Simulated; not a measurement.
# ScAgGa3, a composed functional: a self-consistent calculation at fixed positions

Program: an electronic-structure code (development build), plane waves with its own PAW datasets. The cell is a known structure type with other elements put in, at an estimated volume. It was generated, and needn't be a real material.

## Input

Lengths are in Å, energies in eV and positions fractional. Keys for the starting density, mixing and convergence are left out.

```yaml
crystal:
  lattice:
    - [0.0, 4.192242, 0.0]
    - [4.192242, 0.0, 0.0]
    - [2.096121, 2.096121, -5.195456]
  atoms:
    - { symbol: Sc, position: [0.1276, 0.1276, 0.7448] }
    - { symbol: Ag, position: [0.5153, 0.5153, 0.9694] }
    - { symbol: Ga, position: [0.87958, 0.37958, 0.24084] }
    - { symbol: Ga, position: [0.37958, 0.87958, 0.24084] }
    - { symbol: Ga, position: [0.7422, 0.7422, 0.5156] }
kpoints:
  mp_grid: { grid: [5, 5, 4], shift: [0.0, 0.0, 0.0] }
magnetization:
  spin_polarized: false
scf:
  occupations: { method: fermi_dirac }
  lower_state_search: "off"
hamiltonian:
  pseudopotentials: { kind: paw }
  xc: { exchange: r2scan, correlation: pbesol }
basis:
  ecutwfc: 500
```

## Result

- Free energy: -21143.6253 eV per cell, -4228.7251 eV per atom (its zero depends on the PAW datasets)
- Energy extrapolated to zero smearing: -21143.6021 eV per cell
- Valence electrons: 69
- k-points at the start of the run: 33
- Spin: not polarised

Electrons near each atom are the smooth valence density's integral over a sphere (radii in Å: Sc 1.40, Ag 1.40, Ga 1.40). The spheres may overlap, only waves up to 11 Å⁻¹ are summed, and the values aren't ionic charges.

| Atom | Electrons |
|---|---|
| Sc 1 | 9.21 |
| Ag 2 | 18.52 |
| Ga 3 | 12.25 |
| Ga 4 | 12.25 |
| Ga 5 | 12.48 |

Long-wave Fourier components of the smooth valence density, as its integral over the cell times exp(-iG·r), in electrons:

| h k l | d, Å | Re | Im |
|---|---|---|---|
| 0 0 1 | 5.196 | 5.86 | -9.54 |
| 0 1 0 | 3.888 | -9.96 | 6.33 |
| 0 1 1 | 3.888 | -9.96 | -6.33 |
| 1 0 0 | 3.888 | -9.96 | 6.33 |
| 1 0 1 | 3.888 | -9.96 | -6.33 |
| 1 1 1 | 2.964 | 9.54 | 0.00 |
| 1 -1 0 | 2.964 | 9.54 | 0.00 |
| 0 1 2 | 2.670 | -13.9 | 8.95 |
| 0 1 -1 | 2.670 | -13.9 | -8.94 |
| 1 0 2 | 2.670 | -13.9 | 8.95 |
| 1 0 -1 | 2.670 | -13.9 | -8.94 |
| 0 0 2 | 2.598 | -3.41 | 0.35 |
| 1 1 0 | 2.575 | 1.50 | -24.9 |
| 1 1 2 | 2.575 | 1.49 | 24.9 |

This state isn't known to be the ground state.
